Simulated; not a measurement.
# Se2Lu2F2, PBE with spin-orbit coupling: a self-consistent calculation at fixed positions

Program: an electronic-structure code (development build), plane waves with its own PAW datasets. The cell is a known structure type with other elements put in, then strained and with its atoms displaced. It was generated, and needn't be a real material.

## Input

Lengths are in Å, energies in eV and positions fractional. Keys for the starting density, mixing and convergence are left out.

```yaml
crystal:
  lattice:
    - [4.021045, 0.0231, 0.022212]
    - [-1.990517, 3.481463, -0.005912]
    - [-1.957974, 1.165176, 8.270992]
  atoms:
    - { symbol: Se, position: [0.407526, 0.588737, 0.170641] }
    - { symbol: Se, position: [0.626264, 0.444729, 0.811132] }
    - { symbol: Lu, position: [0.48977, 0.454026, 0.507308] }
    - { symbol: F, position: [0.15093, 0.831413, 0.516823] }
    - { symbol: F, position: [0.855381, 0.177799, 0.503473] }
    - { symbol: Lu, position: [0.000813, 0.938385, 0.014872] }
kpoints:
  mp_grid: { grid: [5, 5, 2], shift: [0.0, 0.0, 0.5] }
magnetization:
  noncollinear: true
  spin_orbit: true
scf:
  occupations: { method: fermi_dirac, width: 0.0634 }
hamiltonian:
  pseudopotentials: { kind: paw_fr }
  xc: pbe
basis:
  ecutwfc: 420
```

## Result

- Free energy: -42064.3465 eV per cell, -7010.7244 eV per atom (its zero depends on the PAW datasets)
- Energy extrapolated to zero smearing: -42064.3465 eV per cell
- Valence electrons: 96
- k-points at the start of the run: 25
- Spin: spinor wavefunctions, with every site's spin moment under 0.01 μB

Electrons near each atom are the smooth valence density's integral over a sphere (radii in Å: Se 1.40, Lu 1.40, F 0.96). The spheres may overlap, only waves up to 11 Å⁻¹ are summed, and the values aren't ionic charges.

| Atom | Electrons |
|---|---|
| Se 1 | 15.32 |
| Se 2 | 15.25 |
| Lu 3 | 22.94 |
| F 4 | 6.75 |
| F 5 | 6.75 |
| Lu 6 | 22.97 |

Long-wave Fourier components of the smooth valence density, as its integral over the cell times exp(-iG·r), in electrons:

| h k l | d, Å | Re | Im |
|---|---|---|---|
| 0 0 1 | 8.280 | -0.70 | 0.56 |
| 0 0 2 | 4.140 | 35.3 | -8.99 |
| 1 0 0 | 3.473 | -11.3 | 0.55 |
| 0 1 0 | 3.457 | -16.5 | 3.83 |
| 1 -1 -1 | 3.430 | -11.2 | -0.93 |
| 0 1 1 | 3.365 | 29.6 | 10.2 |
| 1 0 -1 | 3.361 | 34.6 | 2.36 |
| 1 -1 0 | 3.347 | 39.3 | -11.1 |
| 1 0 1 | 3.065 | 8.34 | 0.12 |
| 0 1 -1 | 3.041 | 9.98 | 16.4 |
| 1 -1 -2 | 3.017 | 8.95 | -3.90 |
| 0 1 2 | 2.861 | 24.9 | -0.67 |
| 1 -1 1 | 2.854 | 24.9 | -2.39 |
| 1 0 -2 | 2.848 | 27.2 | -3.38 |

This state isn't known to be the ground state.
